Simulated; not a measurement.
# Ru2O4, PBE with spin-orbit coupling: a self-consistent calculation at fixed positions

Program: an electronic-structure code (development build), plane waves with its own PAW datasets. The cell is strained, with displaced atoms. It was generated, and needn't be a real material. It carries a charge of +2 e.

## Input

Lengths are in Å, energies in eV and positions fractional. Keys for the starting density, mixing and convergence are left out.

```yaml
crystal:
  lattice:
    - [4.496821, -0.022062, 0.001737]
    - [-0.022062, 4.543822, 0.003578]
    - [0.0012, 0.002471, 3.056282]
  atoms:
    - { symbol: Ru, position: [0.03011, 0.005024, 0.024821], spin: 2, spin_axis: [-0.86621, -0.36793, 0.33809] }
    - { symbol: Ru, position: [0.496182, 0.507964, 0.485416], spin: 2, spin_axis: [-0.86621, -0.36793, 0.33809] }
    - { symbol: O, position: [0.308766, 0.298322, 0.03295] }
    - { symbol: O, position: [0.19899, 0.836276, 0.455151] }
    - { symbol: O, position: [0.695921, 0.725209, 0.995327] }
    - { symbol: O, position: [0.81326, 0.201795, 0.504507] }
kpoints:
  mp_grid: { grid: [4, 4, 6], shift: [0.0, 0.0, 0.0] }
magnetization:
  noncollinear: true
  spin_orbit: true
scf:
  occupations: { method: fermi_dirac }
hamiltonian:
  pseudopotentials: { kind: paw_fr }
  xc: pbe
total_charge: 2
basis:
  ecutwfc: 420
```

## Result

- Free energy: -14050.8292 eV per cell, -2341.8049 eV per atom (its zero depends on the PAW datasets)
- Energy extrapolated to zero smearing: -14050.7551 eV per cell
- Valence electrons: 54
- k-points at the start of the run: 96
- Spin: spinor wavefunctions
- Total spin moment of the cell: about (-0.5, 0.4, -0.1) μB

Electrons near each atom are the smooth valence density's integral over a sphere (radii in Å: Ru 1.40, O 0.95). The spheres may overlap, only waves up to 11 Å⁻¹ are summed, and the values aren't ionic charges. The spin moments are the program's own, under a smooth weight round each atom that overlaps its neighbours', so an atom can show some of a neighbour's spin and they needn't add up to the total.

| Atom | Electrons | Spin moment (x, y, z), μB |
|---|---|---|
| Ru 1 | 16.03 | 0.20, -0.17, 0.05 |
| Ru 2 | 15.18 | -0.57, 0.47, -0.16 |
| O 3 | 5.68 | -0.09, 0.07, -0.03 |
| O 4 | 5.74 | 0.03, -0.03, 0.01 |
| O 5 | 5.54 | -0.10, 0.08, -0.03 |
| O 6 | 5.52 | 0.00, 0.00, 0.00 |

Long-wave Fourier components of the smooth valence density, as the integral over the cell of the density times exp(-iG·r), in electrons:

| h k l | d, Å | Re | Im |
|---|---|---|---|
| 0 1 0 | 4.544 | 1.86 | -0.13 |
| 1 0 0 | 4.497 | -0.18 | -2.60 |
| 1 -1 0 | 3.212 | 22.1 | -0.80 |
| 1 1 0 | 3.181 | 20.6 | -3.16 |
| 0 0 1 | 3.056 | -0.01 | -4.28 |
| 0 1 1 | 2.538 | 11.0 | -0.76 |
| 0 1 -1 | 2.534 | 10.7 | 0.87 |
| 1 0 1 | 2.529 | 7.99 | -1.75 |
| 1 0 -1 | 2.527 | 12.4 | -0.68 |
| 0 2 0 | 2.272 | 3.33 | 0.87 |
| 2 0 0 | 2.248 | 2.95 | -1.68 |
| 1 -1 -1 | 2.215 | 12.0 | 0.88 |
| 1 -1 1 | 2.213 | 10.1 | -2.56 |
| 1 1 1 | 2.206 | -12.1 | -1.84 |

This state isn't known to be the ground state.
